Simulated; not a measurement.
# Ag2Te4Ga2, HSE06: a self-consistent calculation at fixed positions

Program: an electronic-structure code (development build), plane waves with its own PAW datasets. The cell matches entry 1509354 of the Crystallography Open Database, at 1.038 times its volume per atom.

## Input

Lengths are in Å, energies in eV and positions fractional. Keys for the starting density, mixing and convergence are left out.

```yaml
crystal:
  lattice:
    - [0.0, 6.367023, 0.0]
    - [6.367023, 0.0, 0.0]
    - [3.183512, 3.183512, -6.045027]
  atoms:
    - { symbol: Ag, position: [0.0, 0.0, 0.0] }
    - { symbol: Ag, position: [0.75, 0.25, 0.5] }
    - { symbol: Te, position: [0.375, 0.385, 0.75] }
    - { symbol: Te, position: [0.615, 0.125, 0.25] }
    - { symbol: Te, position: [0.875, 0.865, 0.75] }
    - { symbol: Te, position: [0.135, 0.625, 0.25] }
    - { symbol: Ga, position: [0.5, 0.5, 0.0] }
    - { symbol: Ga, position: [0.25, 0.75, 0.5] }
kpoints:
  mp_grid: { grid: [2, 2, 2], shift: [0, 0, 0] }
magnetization:
  spin_polarized: false
scf:
  occupations: { method: fermi_dirac }
hamiltonian:
  pseudopotentials: { kind: paw }
  xc: hse06
basis:
  ecutwfc: 420
```

## Result

The hybrid ran on the mesh above. Its free energy and density were then corrected to a 3×3×3 mesh, by adding the change that a PBE run showed between the two meshes.

- Free energy: -50694.9732 eV per cell, -6336.8716 eV per atom (its zero depends on the PAW datasets)
- Valence electrons: 128
- k-points at the start of the run: 4
- Spin: not polarised

Electrons near each atom are the smooth valence density's integral over a sphere (radii in Å: Ag 1.40, Te 1.40, Ga 1.40). The spheres may overlap, only waves up to 11 Å⁻¹ are summed, and the values aren't ionic charges.

| Atom | Electrons |
|---|---|
| Ag 1 | 18.13 |
| Ag 2 | 18.13 |
| Te 3 | 14.18 |
| Te 4 | 14.18 |
| Te 5 | 14.18 |
| Te 6 | 14.18 |
| Ga 7 | 11.92 |
| Ga 8 | 11.92 |

Long-wave Fourier components of the smooth valence density, as its integral over the cell times exp(-iG·r), in electrons:

| h k l | d, Å | Re | Im |
|---|---|---|---|
| 0 1 1 | 5.634 | 4.17 | 4.17 |
| 1 0 0 | 5.634 | 4.17 | 4.17 |
| 1 0 1 | 5.634 | 4.17 | -4.17 |
| 0 1 0 | 5.634 | 4.17 | -4.17 |
| 1 1 2 | 3.611 | 48.1 | -43.3 |
| 1 1 0 | 3.611 | 48.1 | 43.3 |
| 1 -1 1 | 3.611 | 48.1 | 43.3 |
| 1 -1 -1 | 3.611 | 48.1 | -43.3 |
| 0 1 2 | 3.405 | 5.15 | -5.15 |
| 1 0 -1 | 3.405 | 5.15 | -5.15 |
| 0 1 -1 | 3.405 | 5.15 | 5.15 |
| 1 0 2 | 3.405 | 5.15 | 5.15 |
| 0 2 1 | 3.183 | 5.65 | 0.00 |
| 2 0 1 | 3.183 | 5.65 | 0.00 |

This state isn't known to be the ground state.
